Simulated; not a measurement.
# AgHg2Ti, PBEsol: a self-consistent calculation at fixed positions

Program: an electronic-structure code (development build), plane waves with its own PAW datasets. The cell is strained, with displaced atoms. It was generated, and needn't be a real material.

## Input

Lengths are in Å, energies in eV and positions fractional. Keys for the starting density, mixing and convergence are left out.

```yaml
crystal:
  lattice:
    - [4.196956, -0.078516, 0.024458]
    - [-0.078516, 4.149077, -0.019814]
    - [0.023928, -0.019384, 4.209761]
  atoms:
    - { symbol: Ag, position: [0.039619, 0.990328, 0.073362] }
    - { symbol: Hg, position: [0.013856, 0.520699, 0.519571] }
    - { symbol: Hg, position: [0.467233, 0.921652, 0.495147] }
    - { symbol: Ti, position: [0.469865, 0.564714, 0.938265] }
kpoints:
  mp_grid: { grid: [4, 4, 4], shift: [0.5, 0.5, 0.0] }
magnetization:
  spin_polarized: false
scf:
  occupations: { method: fermi_dirac }
  lower_state_search: "off"
hamiltonian:
  pseudopotentials: { kind: paw }
  xc: pbesol
basis:
  ecutwfc: 420
```

## Result

- Free energy: -37330.1225 eV per cell, -9332.5306 eV per atom (its zero depends on the PAW datasets)
- Energy extrapolated to zero smearing: -37330.0581 eV per cell
- Valence electrons: 71
- k-points at the start of the run: 32
- Spin: not polarised

Electrons near each atom are the smooth valence density's integral over a sphere (radii in Å: Ag 1.40, Hg 1.40, Ti 1.40). The spheres may overlap, only waves up to 11 Å⁻¹ are summed, and the values aren't ionic charges.

| Atom | Electrons |
|---|---|
| Ag 1 | 18.27 |
| Hg 2 | 18.89 |
| Hg 3 | 19.00 |
| Ti 4 | 10.97 |

Long-wave Fourier components of the smooth valence density, as its integral over the cell times exp(-iG·r), in electrons:

| h k l | d, Å | Re | Im |
|---|---|---|---|
| 0 0 1 | 4.209 | -8.86 | -1.87 |
| 1 0 0 | 4.194 | 6.17 | -9.98 |
| 0 1 0 | 4.147 | 5.20 | 13.8 |
| 1 -1 0 | 3.006 | -6.48 | 3.28 |
| 1 0 1 | 2.988 | 3.41 | -6.69 |
| 0 1 -1 | 2.968 | 7.17 | 5.82 |
| 1 0 -1 | 2.955 | 5.00 | 5.72 |
| 0 1 1 | 2.941 | 5.59 | -13.9 |
| 1 1 0 | 2.895 | -2.15 | -9.01 |
| 1 -1 1 | 2.463 | 31.0 | -5.81 |
| 1 -1 -1 | 2.429 | 35.7 | 1.35 |
| 1 1 1 | 2.387 | 30.6 | -1.96 |
| 1 1 -1 | 2.384 | 32.2 | 4.60 |
| 0 0 2 | 2.105 | 25.4 | -5.03 |

This state isn't known to be the ground state.
